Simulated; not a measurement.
# Y2O2S, a composed functional: a self-consistent calculation at fixed positions

Program: an electronic-structure code (development build), plane waves with its own PAW datasets. The cell is a known structure type with other elements put in, then strained and with its atoms displaced. It was generated, and needn't be a real material.

## Input

Lengths are in Å, energies in eV and positions fractional. Keys for the starting density, mixing and convergence are left out.

```yaml
crystal:
  lattice:
    - [3.894654, -0.095647, -0.01346]
    - [-2.03016, 3.307309, 0.021733]
    - [-0.023286, 0.02997, 6.525982]
  atoms:
    - { symbol: "Y", position: [0.322948, 0.646929, 0.283879] }
    - { symbol: "Y", position: [0.645267, 0.270159, 0.681887] }
    - { symbol: O, position: [0.318339, 0.655995, 0.602512] }
    - { symbol: O, position: [0.72905, 0.351434, 0.358097] }
    - { symbol: S, position: [0.026836, 0.979118, 0.983478] }
kpoints:
  mp_grid: { grid: [3, 3, 2], shift: [0, 0, 0] }
magnetization:
  spin_polarized: false
scf:
  occupations: { method: fermi_dirac }
hamiltonian:
  pseudopotentials: { kind: paw }
  xc: { preset: r2scan0, exx: 0.163 }
basis:
  ecutwfc: 500
```

## Result

The hybrid ran on the mesh above. Its free energy and density were then corrected to a 6×6×3 mesh, by adding the change that an r2SCAN run showed between the two meshes.

- Free energy: -9772.7447 eV per cell, -1954.5489 eV per atom (its zero depends on the PAW datasets)
- Valence electrons: 40
- k-points at the start of the run: 10
- Spin: not polarised

Electrons near each atom are the smooth valence density's integral over a sphere (radii in Å: Y 1.40, O 0.95, S 1.32). The spheres may overlap, only waves up to 11 Å⁻¹ are summed, and the values aren't ionic charges.

| Atom | Electrons |
|---|---|
| Y 1 | 9.16 |
| Y 2 | 9.07 |
| O 3 | 5.86 |
| O 4 | 5.86 |
| S 5 | 5.43 |

Long-wave Fourier components of the smooth valence density, as the integral over the cell of the density times exp(-iG·r), in electrons:

| h k l | d, Å | Re | Im |
|---|---|---|---|
| 0 0 1 | 6.526 | -8.58 | -1.09 |
| 1 -1 0 | 3.416 | -10.0 | 0.94 |
| 1 0 0 | 3.269 | -5.75 | -0.72 |
| 0 0 2 | 3.263 | -5.58 | -1.22 |
| 0 1 0 | 3.256 | -6.80 | -0.56 |
| 1 -1 -1 | 3.040 | 5.58 | -1.76 |
| 1 -1 1 | 3.013 | 12.0 | -1.07 |
| 1 0 -1 | 2.924 | 8.34 | 0.34 |
| 0 1 1 | 2.924 | 10.7 | 4.12 |
| 1 0 1 | 2.922 | 4.15 | -1.73 |
| 0 1 -1 | 2.903 | 3.78 | -2.44 |
| 1 -1 -2 | 2.372 | 2.51 | -1.25 |
| 1 -1 2 | 2.347 | 6.91 | 0.55 |
| 0 1 2 | 2.315 | 5.36 | 0.89 |

This state isn't known to be the ground state.
